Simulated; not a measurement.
# GaV4Se8, r2SCAN: a self-consistent calculation at fixed positions

Program: an electronic-structure code (development build), plane waves with its own PAW datasets. The cell matches entry 1526225 of the Crystallography Open Database, at 1.025 times its volume per atom.

## Input

Lengths are in Å, energies in eV and positions fractional. Keys for the starting density, mixing and convergence are left out.

```yaml
crystal:
  lattice:
    - [0.0, 5.109015, 5.109015]
    - [5.109015, 0.0, 5.109015]
    - [5.109015, 5.109015, 0.0]
  atoms:
    - { symbol: Ga, position: [0.0, 0.0, 0.0] }
    - { symbol: V, position: [0.6034, 0.6034, 0.6034] }
    - { symbol: V, position: [0.1898, 0.6034, 0.6034] }
    - { symbol: V, position: [0.6034, 0.6034, 0.1898] }
    - { symbol: V, position: [0.6034, 0.1898, 0.6034] }
    - { symbol: Se, position: [0.3678, 0.3678, 0.3678] }
    - { symbol: Se, position: [0.8966, 0.3678, 0.3678] }
    - { symbol: Se, position: [0.3678, 0.3678, 0.8966] }
    - { symbol: Se, position: [0.3678, 0.8966, 0.3678] }
    - { symbol: Se, position: [0.8637, 0.8637, 0.8637] }
    - { symbol: Se, position: [0.4089, 0.8637, 0.8637] }
    - { symbol: Se, position: [0.8637, 0.8637, 0.4089] }
    - { symbol: Se, position: [0.8637, 0.4089, 0.8637] }
kpoints:
  mp_grid: { grid: [3, 3, 3], shift: [0.0, 0.0, 0.0] }
magnetization:
  spin_polarized: false
scf:
  occupations: { method: fermi_dirac }
  lower_state_search: "off"
hamiltonian:
  pseudopotentials: { kind: paw }
  xc: r2scan
basis:
  ecutwfc: 500
```

## Result

- Free energy: -59294.2967 eV per cell, -4561.0997 eV per atom (its zero depends on the PAW datasets)
- Energy extrapolated to zero smearing: -59294.1306 eV per cell
- Valence electrons: 193
- k-points at the start of the run: 4
- Spin: not polarised

Electrons near each atom are the smooth valence density's integral over a sphere (radii in Å: Ga 1.40, V 1.40, Se 1.40). The spheres may overlap, only waves up to 11 Å⁻¹ are summed, and the values aren't ionic charges.

| Atom | Electrons |
|---|---|
| Ga 1 | 12.20 |
| V 2 | 12.22 |
| V 3 | 12.22 |
| V 4 | 12.22 |
| V 5 | 12.22 |
| Se 6 | 15.17 |
| Se 7 | 15.17 |
| Se 8 | 15.17 |
| Se 9 | 15.17 |
| Se 10 | 15.11 |
| Se 11 | 15.11 |
| Se 12 | 15.11 |
| Se 13 | 15.11 |

Long-wave Fourier components of the smooth valence density, as its integral over the cell times exp(-iG·r), in electrons:

| h k l | d, Å | Re | Im |
|---|---|---|---|
| 0 0 1 | 5.899 | -12.8 | 11.6 |
| 0 1 0 | 5.899 | -12.8 | 11.6 |
| 1 0 0 | 5.899 | -12.8 | 11.6 |
| 1 1 1 | 5.899 | -12.8 | -11.6 |
| 0 1 1 | 5.109 | 10.1 | 0.00 |
| 1 0 1 | 5.109 | 10.1 | 0.00 |
| 1 1 0 | 5.109 | 10.1 | 0.00 |
| 0 1 -1 | 3.613 | 13.8 | 0.00 |
| 1 0 -1 | 3.613 | 13.8 | 0.00 |
| 1 1 2 | 3.613 | 13.8 | 0.00 |
| 1 -1 0 | 3.613 | 13.8 | 0.00 |
| 1 2 1 | 3.613 | 13.8 | 0.00 |
| 2 1 1 | 3.613 | 13.8 | 0.00 |
| 0 1 2 | 3.081 | 17.0 | 10.6 |

This state isn't known to be the ground state.
